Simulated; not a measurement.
# Os3NbS4, LDA +U: a self-consistent calculation at fixed positions

Program: an electronic-structure code (development build), plane waves with its own PAW datasets. The cell is a known structure type with other elements put in, at an estimated volume. It was generated, and needn't be a real material.

## Input

Lengths are in Å, energies in eV and positions fractional. Keys for the starting density, mixing and convergence are left out.

```yaml
crystal:
  lattice:
    - [5.58218254, 0.0, 0.0]
    - [0.0, 5.58218254, 0.0]
    - [0.0, 0.0, 5.58218254]
  atoms:
    - { symbol: Os, position: [0.5, 0.0, 0.0], spin: 2, spin_axis: [1.0, 0.0, 0.0] }
    - { symbol: Os, position: [0.0, 0.5, 0.0], spin: 2, spin_axis: [-0.5, 0.86602, 0.0] }
    - { symbol: Os, position: [0.0, 0.0, 0.5], spin: 2, spin_axis: [-0.49999, -0.86603, 0.0] }
    - { symbol: Nb, position: [0.0, 0.0, 0.0], spin: 1, spin_axis: [1.0, 1.0e-05, 0.0] }
    - { symbol: S, position: [0.2426, 0.2426, 0.2426] }
    - { symbol: S, position: [0.2426, 0.7574, 0.7574] }
    - { symbol: S, position: [0.7574, 0.7574, 0.2426] }
    - { symbol: S, position: [0.7574, 0.2426, 0.7574] }
kpoints:
  mp_grid: { grid: [3, 3, 3], shift: [0.0, 0.0, 0.0] }
magnetization:
  noncollinear: true
  spin_orbit: false
scf:
  occupations: { method: fermi_dirac }
hamiltonian:
  pseudopotentials: { kind: paw }
  xc: lda
  hubbard:
    projectors: all-electron-ortho-atomic
    sites: [{ species: Os, l: d, u_eff: 2.59 }]
basis:
  ecutwfc: 420
```

## Result

- Free energy: -41267.3903 eV per cell, -5158.4238 eV per atom (its zero depends on the PAW datasets)
- Energy extrapolated to zero smearing: -41267.3006 eV per cell
- Valence electrons: 85
- k-points at the start of the run: 18
- Spin: spinor wavefunctions
- Total spin moment of the cell: about (-1.7, -0.1, 0.0) μB

Electrons near each atom are the smooth valence density's integral over a sphere (radii in Å: Os 1.40, Nb 1.40, S 1.32). The spheres may overlap, only waves up to 11 Å⁻¹ are summed, and the values aren't ionic charges. The spin moments are the program's own, under a smooth weight round each atom that overlaps its neighbours', so an atom can show some of a neighbour's spin and they needn't add up to the total.

| Atom | Electrons | Spin moment (x, y, z), μB |
|---|---|---|
| Os 1 | 14.95 | -0.41, -0.04, 0.00 |
| Os 2 | 14.95 | -0.41, -0.04, 0.00 |
| Os 3 | 14.95 | -0.41, -0.04, 0.00 |
| Nb 4 | 12.01 | 0.00, 0.00, 0.00 |
| S 5 | 5.59 | -0.03, 0.00, 0.00 |
| S 6 | 5.59 | -0.03, 0.00, 0.00 |
| S 7 | 5.59 | -0.03, 0.00, 0.00 |
| S 8 | 5.59 | -0.03, 0.00, 0.00 |

Eigenvalues of the Hubbard occupation matrices (spin and orbital together):

- Os 1 5d: 0.53 0.55 0.55 0.68 0.68 0.75 0.79 0.84 0.89 0.90
- Os 2 5d: 0.53 0.55 0.55 0.68 0.68 0.75 0.79 0.84 0.89 0.90
- Os 3 5d: 0.53 0.55 0.55 0.68 0.68 0.75 0.79 0.84 0.89 0.90

Long-wave Fourier components of the smooth valence density, as its integral over the cell times exp(-iG·r), in electrons:

| h k l | d, Å | Re | Im |
|---|---|---|---|
| 0 0 1 | 5.582 | 24.8 | 0.00 |
| 0 1 0 | 5.582 | 24.8 | 0.00 |
| 1 0 0 | 5.582 | 24.8 | 0.00 |
| 0 1 1 | 3.947 | -2.60 | 0.00 |
| 0 1 -1 | 3.947 | -2.60 | 0.00 |
| 1 0 1 | 3.947 | -2.60 | 0.00 |
| 1 0 -1 | 3.947 | -2.60 | 0.00 |
| 1 1 0 | 3.947 | -2.60 | 0.00 |
| 1 -1 0 | 3.947 | -2.60 | 0.00 |
| 1 1 1 | 3.223 | -21.8 | 11.3 |
| 1 1 -1 | 3.223 | -21.8 | -11.3 |
| 1 -1 1 | 3.223 | -21.8 | -11.3 |
| 1 -1 -1 | 3.223 | -21.8 | 11.3 |
| 0 0 2 | 2.791 | 22.7 | 0.00 |

This state isn't known to be the ground state.
